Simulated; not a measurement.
# O2LiCu, LDA with spin-orbit coupling: a self-consistent calculation at fixed positions

Program: an electronic-structure code (development build), plane waves with its own PAW datasets. The cell is a known structure type with other elements put in, at an estimated volume. It was generated, and needn't be a real material.

## Input

Lengths are in Å, energies in eV and positions fractional. Keys for the starting density, mixing and convergence are left out.

```yaml
crystal:
  lattice:
    - [2.91960656, 0.0, 0.0]
    - [-1.45980278, 2.52845419, 0.0]
    - [0.0, -1.68563246, 4.84122322]
  atoms:
    - { symbol: O, position: [0.2416, 0.4832, 0.7248] }
    - { symbol: O, position: [0.7584, 0.5168, 0.2752] }
    - { symbol: Li, position: [0.0, 0.0, 0.0] }
    - { symbol: Cu, position: [0.5, 0.0, 0.5], spin: 1, spin_axis: [0.21438, 0.24352, 0.94591] }
kpoints:
  mp_grid: { grid: [7, 7, 4], shift: [0.0, 0.5, 0.0] }
magnetization:
  noncollinear: true
  spin_orbit: true
scf:
  occupations: { method: gaussian, width: 0.0584 }
hamiltonian:
  pseudopotentials: { kind: paw_fr }
  xc: lda
basis:
  ecutwfc: 420
```

## Result

- Free energy: -7867.4016 eV per cell, -1966.8504 eV per atom (its zero depends on the PAW datasets)
- Energy extrapolated to zero smearing: -7867.4007 eV per cell
- Valence electrons: 34
- k-points at the start of the run: 99
- Spin: spinor wavefunctions
- Total spin moment of the cell: about (0.4, 0.5, 1.8) μB

Electrons near each atom are the smooth valence density's integral over a sphere (radii in Å: O 0.95, Li 1.40, Cu 1.40). The spheres may overlap, only waves up to 11 Å⁻¹ are summed, and the values aren't ionic charges. The spin moments are the program's own, under a smooth weight round each atom that overlaps its neighbours', so an atom can show some of a neighbour's spin and they needn't add up to the total.

| Atom | Electrons | Spin moment (x, y, z), μB |
|---|---|---|
| O 1 | 5.59 | 0.12, 0.14, 0.53 |
| O 2 | 5.59 | 0.12, 0.14, 0.53 |
| Li 3 | 3.24 | 0.02, 0.02, 0.09 |
| Cu 4 | 19.24 | 0.20, 0.23, 0.91 |

Long-wave Fourier components of the smooth valence density, as its integral over the cell times exp(-iG·r), in electrons:

| h k l | d, Å | Re | Im |
|---|---|---|---|
| 0 0 1 | 4.841 | -16.1 | 0.00 |
| 1 0 0 | 2.491 | -11.0 | 0.00 |
| 0 1 -1 | 2.491 | -11.0 | 0.00 |
| 1 -1 0 | 2.491 | -11.0 | 0.00 |
| 0 0 2 | 2.421 | 7.45 | 0.00 |
| 0 1 0 | 2.388 | 7.10 | 0.00 |
| 1 0 -1 | 2.388 | 7.10 | 0.00 |
| 1 -1 1 | 2.388 | 7.10 | 0.00 |
| 1 0 1 | 2.075 | 19.3 | 0.00 |
| 1 -1 -1 | 2.075 | 19.3 | 0.00 |
| 0 1 -2 | 2.075 | 19.3 | 0.00 |
| 0 1 1 | 1.907 | -8.01 | 0.00 |
| 1 0 -2 | 1.907 | -8.01 | 0.00 |
| 1 -1 2 | 1.907 | -8.01 | 0.00 |

This state isn't known to be the ground state.
